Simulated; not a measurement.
# Pb2Se2, a composed functional: a self-consistent calculation at fixed positions

Program: an electronic-structure code (development build), plane waves with its own PAW datasets. The cell is a known structure type with other elements put in, then strained and with its atoms displaced. It was generated, and needn't be a real material.

## Input

Lengths are in Å, energies in eV and positions fractional. Keys for the starting density, mixing and convergence are left out.

```yaml
crystal:
  lattice:
    - [2.293086, 3.91556, 0.047768]
    - [-2.309164, 3.924842, 0.091769]
    - [-0.071748, 0.131365, 7.362679]
  atoms:
    - { symbol: Pb, position: [0.33585, 0.318253, 0.961796] }
    - { symbol: Pb, position: [0.66753, 0.706776, 0.458226] }
    - { symbol: Se, position: [0.31499, 0.375039, 0.354193] }
    - { symbol: Se, position: [0.680693, 0.685592, 0.918325] }
kpoints:
  mp_grid: { grid: [3, 3, 2], shift: [0, 0, 0] }
magnetization:
  spin_polarized: false
scf:
  occupations: { method: fermi_dirac, width: 0.0339 }
hamiltonian:
  pseudopotentials: { kind: paw }
  xc:
    exchange: pbe
    correlation: pbe
    exx: { coeff: 0.102, omega: 0.291 }
basis:
  ecutwfc: 420
```

## Result

The hybrid ran on the mesh above. Its free energy and density were then corrected to a 5×5×3 mesh, by adding the change that a PBE run showed between the two meshes.

- Free energy: -34755.4100 eV per cell, -8688.8525 eV per atom (its zero depends on the PAW datasets)
- Valence electrons: 60
- k-points at the start of the run: 10
- Spin: not polarised

Electrons near each atom are the smooth valence density's integral over a sphere (radii in Å: Pb 1.40, Se 1.40). The spheres may overlap, only waves up to 11 Å⁻¹ are summed, and the values aren't ionic charges.

| Atom | Electrons |
|---|---|
| Pb 1 | 12.09 |
| Pb 2 | 11.96 |
| Se 3 | 15.08 |
| Se 4 | 15.13 |

Long-wave Fourier components of the smooth valence density, as its integral over the cell times exp(-iG·r), in electrons:

| h k l | d, Å | Re | Im |
|---|---|---|---|
| 0 0 1 | 7.358 | 4.05 | -4.75 |
| 0 1 0 | 3.974 | -20.5 | 3.23 |
| 1 0 0 | 3.962 | -19.9 | -0.05 |
| 1 1 0 | 3.918 | -24.9 | 3.40 |
| 0 0 2 | 3.679 | 18.9 | 31.0 |
| 0 1 1 | 3.549 | -8.39 | 3.26 |
| 1 1 1 | 3.511 | 6.83 | -1.76 |
| 1 0 1 | 3.490 | -12.0 | 3.10 |
| 1 0 -1 | 3.486 | 8.71 | 0.47 |
| 0 1 -1 | 3.447 | 7.91 | -4.88 |
| 1 1 -1 | 3.409 | -12.9 | -1.75 |
| 0 1 2 | 2.748 | -5.79 | -5.72 |
| 1 1 2 | 2.731 | -13.0 | -19.2 |
| 1 0 2 | 2.698 | -6.21 | -3.67 |

This state isn't known to be the ground state.
